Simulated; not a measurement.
# Ni8Sr4Sb8, a composed functional: a self-consistent calculation at fixed positions

Program: an electronic-structure code (development build), plane waves with its own PAW datasets. The cell is a slab in vacuum. It was generated, and needn't be a real material.

## Input

Lengths are in Å, energies in eV and positions fractional. Keys for the starting density, mixing and convergence are left out.

```yaml
crystal:
  lattice:
    - [6.203751, 0.0, 0.0]
    - [1.725213, 4.313045, 0.0]
    - [0.0, 0.0, 32.99609129]
  atoms:
    - { symbol: Ni, position: [0.618874, 0.675542, 0.28426969] }
    - { symbol: Ni, position: [0.918033, 0.586486, 0.41759347] }
    - { symbol: Ni, position: [0.09467, 0.467596, 0.54399377] }
    - { symbol: Ni, position: [0.36606, 0.352115, 0.6819718] }
    - { symbol: Ni, position: [0.744563, 0.123472, 0.35264142] }
    - { symbol: Ni, position: [0.935902, 0.103692, 0.48208152] }
    - { symbol: Ni, position: [0.274705, 0.913109, 0.61829848] }
    - { symbol: Ni, position: [0.485351, 0.796462, 0.74239373] }
    - { symbol: Sr, position: [0.001309, 0.009699, 0.25760627] }
    - { symbol: Sr, position: [0.274486, 0.938395, 0.38749955] }
    - { symbol: Sr, position: [0.529199, 0.755928, 0.51601497] }
    - { symbol: Sr, position: [0.787296, 0.683503, 0.64640308] }
    - { symbol: Sb, position: [0.377998, 0.218487, 0.29447788] }
    - { symbol: Sb, position: [0.628197, 0.221123, 0.43794488] }
    - { symbol: Sb, position: [0.90374, 0.035787, 0.56629868] }
    - { symbol: Sb, position: [0.202879, 0.882999, 0.6891127] }
    - { symbol: Sb, position: [0.901108, 0.533936, 0.32428607] }
    - { symbol: Sb, position: [0.168188, 0.390795, 0.46438921] }
    - { symbol: Sb, position: [0.502263, 0.304314, 0.59386013] }
    - { symbol: Sb, position: [0.727617, 0.201444, 0.73048445] }
kpoints:
  mp_grid: { grid: [3, 4, 1], shift: [0.0, 0.0, 0.0] }
magnetization:
  spin_polarized: false
scf:
  occupations: { method: fermi_dirac }
  lower_state_search: "off"
hamiltonian:
  pseudopotentials: { kind: paw }
  xc:
    exchange: { pbe: { weight: 1.0, kappa: 0.807, mu: 0.2666 } }
    correlation: pbesol
efield:
  axis: 3
  dipole_correction: true
basis:
  ecutwfc: 420
```

## Result

- Free energy: -113496.5151 eV per cell, -5674.8258 eV per atom (its zero depends on the PAW datasets)
- Energy extrapolated to zero smearing: -113496.2721 eV per cell
- Valence electrons: 304
- k-points at the start of the run: 7
- Spin: not polarised

Electrons near each atom are the smooth valence density's integral over a sphere (radii in Å: Ni 1.38, Sr 1.40, Sb 1.40). The spheres may overlap, only waves up to 11 Å⁻¹ are summed, and the values aren't ionic charges.

| Atom | Electrons |
|---|---|
| Ni 1 | 17.91 |
| Ni 2 | 17.69 |
| Ni 3 | 17.41 |
| Ni 4 | 17.58 |
| Ni 5 | 17.34 |
| Ni 6 | 17.73 |
| Ni 7 | 17.52 |
| Ni 8 | 17.34 |
| Sr 9 | 8.05 |
| Sr 10 | 8.03 |
| Sr 11 | 8.04 |
| Sr 12 | 8.05 |
| Sb 13 | 13.19 |
| Sb 14 | 13.27 |
| Sb 15 | 13.32 |
| Sb 16 | 13.37 |
| Sb 17 | 13.50 |
| Sb 18 | 13.54 |
| Sb 19 | 13.28 |
| Sb 20 | 13.06 |

Long-wave Fourier components of the smooth valence density, as the integral over the cell of the density times exp(-iG·r), in electrons:

| h k l | d, Å | Re | Im |
|---|---|---|---|
| 0 0 1 | 32.996 | -183 | 7.40 |
| 0 0 2 | 16.498 | -15.5 | -0.95 |
| 0 0 3 | 10.999 | 58.8 | -5.35 |
| 0 0 4 | 8.249 | 22.5 | 0.11 |
| 0 0 5 | 6.599 | -45.4 | -0.34 |
| 1 0 0 | 5.760 | -0.53 | 8.76 |
| 1 0 1 | 5.674 | 15.2 | -28.8 |
| 1 0 -1 | 5.674 | -63.2 | 24.4 |
| 0 0 6 | 5.499 | -17.8 | 15.7 |
| 1 0 2 | 5.438 | 7.61 | 12.1 |
| 1 0 -2 | 5.438 | 102 | -21.3 |
| 1 0 3 | 5.103 | -19.4 | 1.27 |
| 1 0 -3 | 5.103 | -55.7 | -3.70 |
| 1 0 4 | 4.723 | 15.9 | 6.79 |

This state isn't known to be the ground state. Spin polarisation was switched off, and a magnetic state may lie much lower.
